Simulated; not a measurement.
# Te2Pb2, PBE: a self-consistent calculation at fixed positions

Program: an electronic-structure code (development build), plane waves with its own PAW datasets. The cell is strained, with displaced atoms. It was generated, and needn't be a real material.

## Input

Lengths are in Å, energies in eV and positions fractional. Keys for the starting density, mixing and convergence are left out.

```yaml
crystal:
  lattice:
    - [-3.223618, 0.01097, 3.217943]
    - [3.227427, 0.001429, 3.221752]
    - [-0.009541, 6.42327, 0.012399]
  atoms:
    - { symbol: Te, position: [0.99639, 0.979786, 0.505671] }
    - { symbol: Te, position: [0.496923, 0.490133, 0.998768] }
    - { symbol: Pb, position: [0.011941, 0.997186, 0.999017] }
    - { symbol: Pb, position: [0.517568, 0.487327, 0.49959] }
kpoints:
  mp_grid: { grid: [4, 4, 3], shift: [0.5, 0.5, 0.0] }
magnetization:
  spin_polarized: false
scf:
  occupations: { method: fermi_dirac }
  lower_state_search: "off"
hamiltonian:
  pseudopotentials: { kind: paw }
  xc: pbe
basis:
  ecutwfc: 420
```

## Result

- Free energy: -37774.3361 eV per cell, -9443.5840 eV per atom (its zero depends on the PAW datasets)
- Energy extrapolated to zero smearing: -37774.3359 eV per cell
- Valence electrons: 60
- k-points at the start of the run: 24
- Spin: not polarised

Electrons near each atom are the smooth valence density's integral over a sphere (radii in Å: Te 1.40, Pb 1.40). The spheres may overlap, only waves up to 11 Å⁻¹ are summed, and the values aren't ionic charges.

| Atom | Electrons |
|---|---|
| Te 1 | 14.12 |
| Te 2 | 14.12 |
| Pb 3 | 11.89 |
| Pb 4 | 11.89 |

Long-wave Fourier components of the smooth valence density, as its integral over the cell times exp(-iG·r), in electrons:

| h k l | d, Å | Re | Im |
|---|---|---|---|
| 0 0 1 | 6.423 | 0.01 | 0.65 |
| 0 1 0 | 4.560 | -0.04 | 0.17 |
| 1 0 0 | 4.555 | 0.03 | 0.40 |
| 1 0 1 | 3.724 | -4.26 | -1.74 |
| 0 1 1 | 3.720 | -4.15 | -0.83 |
| 0 1 -1 | 3.717 | -4.05 | -1.60 |
| 1 0 -1 | 3.707 | -4.24 | -2.51 |
| 1 -1 0 | 3.225 | 35.7 | -3.71 |
| 1 1 0 | 3.220 | 35.8 | 1.62 |
| 0 0 2 | 3.212 | 35.8 | -0.42 |
| 1 -1 1 | 2.886 | 0.18 | 1.66 |
| 1 1 1 | 2.883 | 0.02 | -0.39 |
| 1 -1 -1 | 2.879 | 0.11 | 0.82 |
| 1 1 -1 | 2.874 | 0.12 | -1.21 |

This state isn't known to be the ground state.
